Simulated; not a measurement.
# Ge4Ca2Be4, PBE: a self-consistent calculation at fixed positions

Program: an electronic-structure code (development build), plane waves with its own PAW datasets. The cell is a slab in vacuum. It was generated, and needn't be a real material.

## Input

Lengths are in Å, energies in eV and positions fractional. Keys for the starting density, mixing and convergence are left out.

```yaml
crystal:
  lattice:
    - [3.910373, 0.0, 0.0]
    - [0.1638, 3.901295, 0.0]
    - [0.0, 0.0, 25.03937441]
  atoms:
    - { symbol: Ge, position: [0.305861, 0.246673, 0.51825716] }
    - { symbol: Ge, position: [0.83897, 0.757407, 0.61878998] }
    - { symbol: Ca, position: [0.363851, 0.240293, 0.66053465] }
    - { symbol: Ca, position: [0.800292, 0.746933, 0.47270955] }
    - { symbol: Be, position: [0.279397, 0.243719, 0.42070514] }
    - { symbol: Be, position: [0.759848, 0.749854, 0.33946535] }
    - { symbol: Ge, position: [0.762656, 0.256256, 0.37851232] }
    - { symbol: Ge, position: [0.272741, 0.745639, 0.37987114] }
    - { symbol: Be, position: [0.829388, 0.253188, 0.56881344] }
    - { symbol: Be, position: [0.320686, 0.756247, 0.56847931] }
kpoints:
  mp_grid: { grid: [5, 5, 1], shift: [0.5, 0.0, 0.0] }
magnetization:
  spin_polarized: false
scf:
  occupations: { method: fermi_dirac }
  lower_state_search: "off"
hamiltonian:
  pseudopotentials: { kind: paw }
  xc: pbe
efield:
  axis: 3
  dipole_correction: true
basis:
  ecutwfc: 420
```

## Result

- Free energy: -21184.1492 eV per cell, -2118.4149 eV per atom (its zero depends on the PAW datasets)
- Energy extrapolated to zero smearing: -21184.1206 eV per cell
- Valence electrons: 84
- k-points at the start of the run: 13
- Spin: not polarised

Electrons near each atom are the smooth valence density's integral over a sphere (radii in Å: Ge 1.40, Ca 1.40, Be 1.31). The spheres may overlap, only waves up to 11 Å⁻¹ are summed, and the values aren't ionic charges.

| Atom | Electrons |
|---|---|
| Ge 1 | 13.25 |
| Ge 2 | 13.23 |
| Ca 3 | 8.49 |
| Ca 4 | 8.62 |
| Be 5 | 2.40 |
| Be 6 | 2.15 |
| Ge 7 | 13.33 |
| Ge 8 | 13.34 |
| Be 9 | 2.05 |
| Be 10 | 2.05 |

Long-wave Fourier components of the smooth valence density, as its integral over the cell times exp(-iG·r), in electrons:

| h k l | d, Å | Re | Im |
|---|---|---|---|
| 0 0 1 | 25.039 | -65.6 | -2.40 |
| 0 0 2 | 12.520 | 23.4 | 5.51 |
| 0 0 3 | 8.347 | 14.6 | -7.20 |
| 0 0 4 | 6.260 | -27.3 | 4.20 |
| 0 0 5 | 5.008 | 13.5 | 3.66 |
| 0 0 6 | 4.173 | 11.4 | -11.9 |
| 1 0 0 | 3.907 | -0.96 | 0.42 |
| 0 1 0 | 3.901 | 0.36 | 0.07 |
| 1 0 1 | 3.860 | 0.81 | 0.24 |
| 1 0 -1 | 3.860 | -0.14 | 0.10 |
| 0 1 1 | 3.855 | 0.40 | 1.31 |
| 0 1 -1 | 3.855 | -0.85 | -1.17 |
| 1 0 2 | 3.730 | 0.63 | -3.44 |
| 1 0 -2 | 3.730 | 0.15 | -1.12 |

This state isn't known to be the ground state.
